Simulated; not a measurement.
# O4Pt2V2, r2SCAN: a self-consistent calculation at fixed positions

Program: an electronic-structure code (development build), plane waves with its own PAW datasets. The cell is a known structure type with other elements put in, at an estimated volume. It was generated, and needn't be a real material.

## Input

Lengths are in Å, energies in eV and positions fractional. Keys for the starting density, mixing and convergence are left out.

```yaml
crystal:
  lattice:
    - [1.44216876, 0.83263928, 5.95599838]
    - [-1.44216876, 2.49790781, 0.0]
    - [1.44216876, 4.16317634, -5.95599838]
  atoms:
    - { symbol: O, position: [0.25, 0.125, 0.875] }
    - { symbol: O, position: [0.75, 0.125, 0.375] }
    - { symbol: O, position: [0.25, 0.875, 0.625] }
    - { symbol: O, position: [0.75, 0.875, 0.125] }
    - { symbol: Pt, position: [0.0, 0.0, 0.0] }
    - { symbol: Pt, position: [0.5, 0.0, 0.5] }
    - { symbol: V, position: [0.0, 0.5, 0.5] }
    - { symbol: V, position: [0.5, 0.5, 0.0] }
kpoints:
  mp_grid: { grid: [4, 7, 4], shift: [0.5, 0.0, 0.5] }
magnetization:
  spin_polarized: true
scf:
  occupations: { method: fermi_dirac }
hamiltonian:
  pseudopotentials: { kind: paw }
  xc: r2scan
basis:
  ecutwfc: 500
```

## Result

- Free energy: -33181.3855 eV per cell, -4147.6732 eV per atom (its zero depends on the PAW datasets)
- Energy extrapolated to zero smearing: -33181.2965 eV per cell
- Valence electrons: 86
- k-points at the start of the run: 56
- Spin: collinear
- Total spin moment of the cell: about 4.1 μB

Electrons near each atom are the smooth valence density's integral over a sphere (radii in Å: O 0.95, Pt 1.40, V 1.40). The spheres may overlap, only waves up to 11 Å⁻¹ are summed, and the values aren't ionic charges. The spin moments are the program's own, from other spheres that don't overlap.

| Atom | Electrons | Spin moment, μB |
|---|---|---|
| O 1 | 5.98 | -0.01 |
| O 2 | 5.98 | -0.01 |
| O 3 | 5.98 | -0.01 |
| O 4 | 5.98 | -0.01 |
| Pt 5 | 16.81 | 0.40 |
| Pt 6 | 16.81 | 0.40 |
| V 7 | 14.78 | 1.17 |
| V 8 | 14.78 | 1.17 |

Long-wave Fourier components of the smooth valence density, as its integral over the cell times exp(-iG·r), in electrons:

| h k l | d, Å | Re | Im |
|---|---|---|---|
| 1 0 -1 | 5.956 | -6.93 | 0.00 |
| 2 0 -2 | 2.978 | 38.4 | 0.00 |
| 1 0 1 | 2.474 | 14.1 | 0.00 |
| 0 1 0 | 2.474 | 14.2 | 0.00 |
| 0 1 2 | 2.474 | 14.1 | 0.00 |
| 0 0 2 | 2.406 | 30.7 | 0.00 |
| 1 1 1 | 2.406 | 30.7 | 0.00 |
| 1 -1 -1 | 2.406 | 30.7 | 0.00 |
| 2 0 0 | 2.180 | 13.6 | 0.00 |
| 1 1 -1 | 2.180 | 13.7 | 0.00 |
| 1 -1 -3 | 2.180 | 13.7 | 0.00 |
| 2 1 0 | 2.047 | -7.41 | 0.00 |
| 2 -1 -2 | 2.047 | -7.37 | 0.00 |
| 1 0 -3 | 2.047 | -7.42 | 0.00 |

This state isn't known to be the ground state.
